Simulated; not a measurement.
# Cu2Yb2As4, PBEsol: a self-consistent calculation at fixed positions

Program: an electronic-structure code (development build), plane waves with its own PAW datasets. The cell is a crystal's, with a point defect. It was generated, and needn't be a real material.

## Input

Lengths are in Å, energies in eV and positions fractional. Keys for the starting density, mixing and convergence are left out.

```yaml
crystal:
  lattice:
    - [3.876726, 0.031247, -0.035571]
    - [0.031247, 3.832932, 0.082619]
    - [-0.090206, 0.209516, 10.050709]
  atoms:
    - { symbol: Cu, position: [0.752031, 0.228057, 0.490465] }
    - { symbol: Yb, position: [0.259422, 0.688062, 0.493931] }
    - { symbol: Cu, position: [0.231376, 0.249458, 0.228318] }
    - { symbol: Yb, position: [0.691751, 0.708116, 0.758413] }
    - { symbol: As, position: [0.781889, 0.229805, 0.995247] }
    - { symbol: As, position: [0.189843, 0.73495, 0.994377] }
    - { symbol: As, position: [0.769333, 0.696913, 0.349119] }
    - { symbol: As, position: [0.214234, 0.183519, 0.657664] }
kpoints:
  mp_grid: { grid: [5, 5, 2], shift: [0.5, 0.0, 0.5] }
magnetization:
  spin_polarized: false
scf:
  occupations: { method: gaussian, width: 0.0471 }
  lower_state_search: "off"
hamiltonian:
  pseudopotentials: { kind: paw }
  xc: pbesol
basis:
  ecutwfc: 420
```

## Result

- Free energy: -59783.1467 eV per cell, -7472.8933 eV per atom (its zero depends on the PAW datasets)
- Energy extrapolated to zero smearing: -59783.1415 eV per cell
- Valence electrons: 146
- k-points at the start of the run: 25
- Spin: not polarised

Electrons near each atom are the smooth valence density's integral over a sphere (radii in Å: Cu 1.40, Yb 1.40, As 1.40). The spheres may overlap, only waves up to 11 Å⁻¹ are summed, and the values aren't ionic charges.

| Atom | Electrons |
|---|---|
| Cu 1 | 19.04 |
| Yb 2 | 22.78 |
| Cu 3 | 18.08 |
| Yb 4 | 22.15 |
| As 5 | 14.00 |
| As 6 | 14.01 |
| As 7 | 14.46 |
| As 8 | 14.51 |

Long-wave Fourier components of the smooth valence density, as its integral over the cell times exp(-iG·r), in electrons:

| h k l | d, Å | Re | Im |
|---|---|---|---|
| 0 0 1 | 10.043 | -25.3 | 3.94 |
| 0 0 2 | 5.021 | 16.9 | 3.20 |
| 1 0 0 | 3.876 | 4.85 | -0.48 |
| 0 1 0 | 3.830 | -8.44 | 3.89 |
| 1 0 -1 | 3.639 | 18.7 | 8.47 |
| 0 1 1 | 3.630 | -11.5 | -0.82 |
| 1 0 1 | 3.593 | -8.76 | -5.64 |
| 0 1 -1 | 3.529 | 20.4 | -5.15 |
| 0 0 3 | 3.348 | 0.99 | -7.23 |
| 0 1 2 | 3.110 | -23.5 | -8.02 |
| 1 0 -2 | 3.096 | 32.9 | -0.45 |
| 1 0 2 | 3.041 | -16.7 | -3.62 |
| 0 1 -2 | 2.985 | 22.2 | 7.33 |
| 1 1 0 | 2.747 | 3.09 | -8.12 |

This state isn't known to be the ground state.
